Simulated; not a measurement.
# SbTm, a composed functional: a self-consistent calculation at fixed positions

Program: an electronic-structure code (development build), plane waves with its own PAW datasets. The cell is a known structure type with other elements put in, then strained and with its atoms displaced. It was generated, and needn't be a real material.

## Input

Lengths are in Å, energies in eV and positions fractional. Keys for the starting density, mixing and convergence are left out.

```yaml
crystal:
  lattice:
    - [-0.016002, 2.939143, 2.958727]
    - [2.962876, -0.011583, 2.954308]
    - [2.954951, 2.9268, -0.003659]
  atoms:
    - { symbol: Sb, position: [0.968815, 0.994852, 0.024361] }
    - { symbol: Tm, position: [0.50833, 0.408863, 0.630986] }
kpoints:
  mp_grid: { grid: [5, 5, 5], shift: [0.5, 0.5, 0.0] }
magnetization:
  spin_polarized: false
scf:
  occupations: { method: fermi_dirac }
  lower_state_search: "off"
hamiltonian:
  pseudopotentials: { kind: paw }
  xc: { exchange: { rpw86: 0.29, slater: 0.71 }, correlation: lyp }
basis:
  ecutwfc: 420
```

## Result

- Free energy: -19050.4539 eV per cell, -9525.2270 eV per atom (its zero depends on the PAW datasets)
- Energy extrapolated to zero smearing: -19050.2763 eV per cell
- Valence electrons: 38
- k-points at the start of the run: 63
- Spin: not polarised

Electrons near each atom are the smooth valence density's integral over a sphere (radii in Å: Sb 1.40, Tm 1.40). The spheres may overlap, only waves up to 11 Å⁻¹ are summed, and the values aren't ionic charges.

| Atom | Electrons |
|---|---|
| Sb 1 | 13.46 |
| Tm 2 | 21.12 |

Long-wave Fourier components of the smooth valence density, as its integral over the cell times exp(-iG·r), in electrons:

| h k l | d, Å | Re | Im |
|---|---|---|---|
| 1 0 0 | 3.424 | -7.16 | 2.83 |
| 0 1 0 | 3.417 | -4.29 | -8.86 |
| 0 0 1 | 3.405 | -1.68 | 10.9 |
| 1 1 1 | 3.400 | -6.24 | 5.78 |
| 0 1 1 | 2.967 | 23.9 | -4.93 |
| 1 1 0 | 2.958 | 22.1 | 9.75 |
| 1 0 1 | 2.939 | 18.7 | -11.5 |
| 1 0 -1 | 2.098 | 14.5 | 10.6 |
| 1 -1 0 | 2.096 | 15.9 | -6.09 |
| 1 2 1 | 2.092 | 17.7 | 3.89 |
| 2 1 1 | 2.085 | 17.2 | -2.56 |
| 0 1 -1 | 2.085 | 8.08 | 13.0 |
| 1 1 2 | 2.079 | 11.2 | -11.3 |
| 1 -1 -1 | 1.792 | -5.36 | -0.44 |

This state isn't known to be the ground state.
